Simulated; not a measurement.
# S, PBE: a self-consistent calculation at fixed positions

Program: an electronic-structure code (development build), plane waves with its own PAW datasets. The system is an isolated atom, molecule or cluster in a periodic box.

## Input

Lengths are in Å, energies in eV and positions fractional. Keys for the starting density, mixing and convergence are left out.

```yaml
crystal:
  lattice:
    - [9.406056, 0.0, 0.0]
    - [0.0, 9.406056, 0.0]
    - [0.0, 0.0, 9.406056]
  atoms:
    - { symbol: S, position: [0.5, 0.5, 0.5], spin: 1.77 }
kpoints:
  mp_grid: { grid: [1, 1, 1], shift: [0.0, 0.0, 0.0] }
magnetization:
  spin_polarized: true
scf:
  occupations: { method: fermi_dirac }
hamiltonian:
  pseudopotentials: { kind: paw }
  xc: pbe
basis:
  ecutwfc: 420
```

## Result

- Free energy: -899.0261 eV per cell, -899.0261 eV per atom (its zero depends on the PAW datasets)
- Energy extrapolated to zero smearing: -898.9758 eV per cell
- Valence electrons: 6
- k-points at the start of the run: 1 (the crystal's symmetry wasn't imposed)
- Spin: collinear
- Total spin moment of the cell: about 2.0 μB

Electrons near each atom are the smooth valence density's integral over a sphere (radii in Å: S 1.32). The spheres may overlap, only waves up to 11 Å⁻¹ are summed, and the values aren't ionic charges. The spin moments are the program's own, from other spheres that don't overlap.

| Atom | Electrons | Spin moment, μB |
|---|---|---|
| S 1 | 4.71 | 2.00 |

Long-wave Fourier components of the smooth valence density, as its integral over the cell times exp(-iG·r), in electrons:

| h k l | d, Å | Re | Im |
|---|---|---|---|
| 0 0 1 | 9.406 | -5.46 | 0.00 |
| 0 1 0 | 9.406 | -5.47 | 0.00 |
| 1 0 0 | 9.406 | -5.46 | 0.00 |
| 0 1 1 | 6.651 | 4.93 | 0.00 |
| 0 1 -1 | 6.651 | 5.03 | 0.00 |
| 1 0 1 | 6.651 | 4.92 | 0.00 |
| 1 0 -1 | 6.651 | 5.03 | 0.00 |
| 1 1 0 | 6.651 | 4.94 | 0.00 |
| 1 -1 0 | 6.651 | 5.03 | 0.00 |
| 1 1 1 | 5.431 | -4.41 | 0.00 |
| 1 1 -1 | 5.431 | -4.60 | 0.00 |
| 1 -1 1 | 5.431 | -4.59 | 0.00 |
| 1 -1 -1 | 5.431 | -4.60 | 0.00 |
| 0 0 2 | 4.703 | 4.15 | 0.00 |

This state isn't known to be the ground state.
